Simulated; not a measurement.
# Au4Na2, a composed functional: a self-consistent calculation at fixed positions

Program: an electronic-structure code (development build), plane waves with its own PAW datasets. The cell is a known structure type with other elements put in, then strained and with its atoms displaced. It was generated, and needn't be a real material.

## Input

Lengths are in Å, energies in eV and positions fractional. Keys for the starting density, mixing and convergence are left out.

```yaml
crystal:
  lattice:
    - [-0.032305, 3.946824, 3.975835]
    - [3.954146, -0.038098, 3.981628]
    - [3.963043, 3.961514, -0.046995]
  atoms:
    - { symbol: Au, position: [0.610286, 0.536095, 0.670965] }
    - { symbol: Au, position: [0.103713, 0.6215, 0.607502] }
    - { symbol: Au, position: [0.598505, 0.539755, 0.151904] }
    - { symbol: Au, position: [0.637526, 0.15512, 0.636517] }
    - { symbol: Na, position: [0.986423, 0.985981, 0.016584] }
    - { symbol: Na, position: [0.271232, 0.225027, 0.282992] }
kpoints:
  mp_grid: { grid: [4, 4, 4], shift: [0.0, 0.5, 0.5] }
magnetization:
  spin_polarized: false
scf:
  occupations: { method: fermi_dirac, width: 0.0249 }
  lower_state_search: "off"
hamiltonian:
  pseudopotentials: { kind: paw }
  xc:
    exchange: { pbe: { weight: 1.0, kappa: 1.155, mu: 0.1089 } }
    correlation: pbe
basis:
  ecutwfc: 420
```

## Result

- Free energy: -54818.8276 eV per cell, -9136.4713 eV per atom (its zero depends on the PAW datasets)
- Energy extrapolated to zero smearing: -54818.8249 eV per cell
- Valence electrons: 94
- k-points at the start of the run: 32
- Spin: not polarised

Electrons near each atom are the smooth valence density's integral over a sphere (radii in Å: Au 1.40, Na 1.40). The spheres may overlap, only waves up to 11 Å⁻¹ are summed, and the values aren't ionic charges.

| Atom | Electrons |
|---|---|
| Au 1 | 18.27 |
| Au 2 | 17.81 |
| Au 3 | 17.91 |
| Au 4 | 18.29 |
| Na 5 | 8.28 |
| Na 6 | 8.32 |

Long-wave Fourier components of the smooth valence density, as its integral over the cell times exp(-iG·r), in electrons:

| h k l | d, Å | Re | Im |
|---|---|---|---|
| 0 0 1 | 4.626 | -14.4 | 13.9 |
| 0 1 0 | 4.613 | -23.4 | -1.73 |
| 1 0 0 | 4.604 | -15.4 | 14.1 |
| 1 1 1 | 4.554 | -9.84 | -12.7 |
| 1 1 0 | 4.002 | 19.4 | 6.76 |
| 0 1 1 | 3.974 | 4.23 | -0.55 |
| 1 0 1 | 3.973 | -7.98 | 2.38 |
| 0 1 -1 | 2.838 | 11.3 | 4.98 |
| 1 0 -1 | 2.835 | 12.6 | 1.82 |
| 1 -1 0 | 2.818 | 10.9 | -13.3 |
| 1 2 1 | 2.805 | 12.5 | 10.3 |
| 1 1 2 | 2.801 | 11.4 | -7.79 |
| 2 1 1 | 2.801 | 10.9 | -7.51 |
| 1 1 -1 | 2.425 | 19.3 | -18.9 |

This state isn't known to be the ground state.
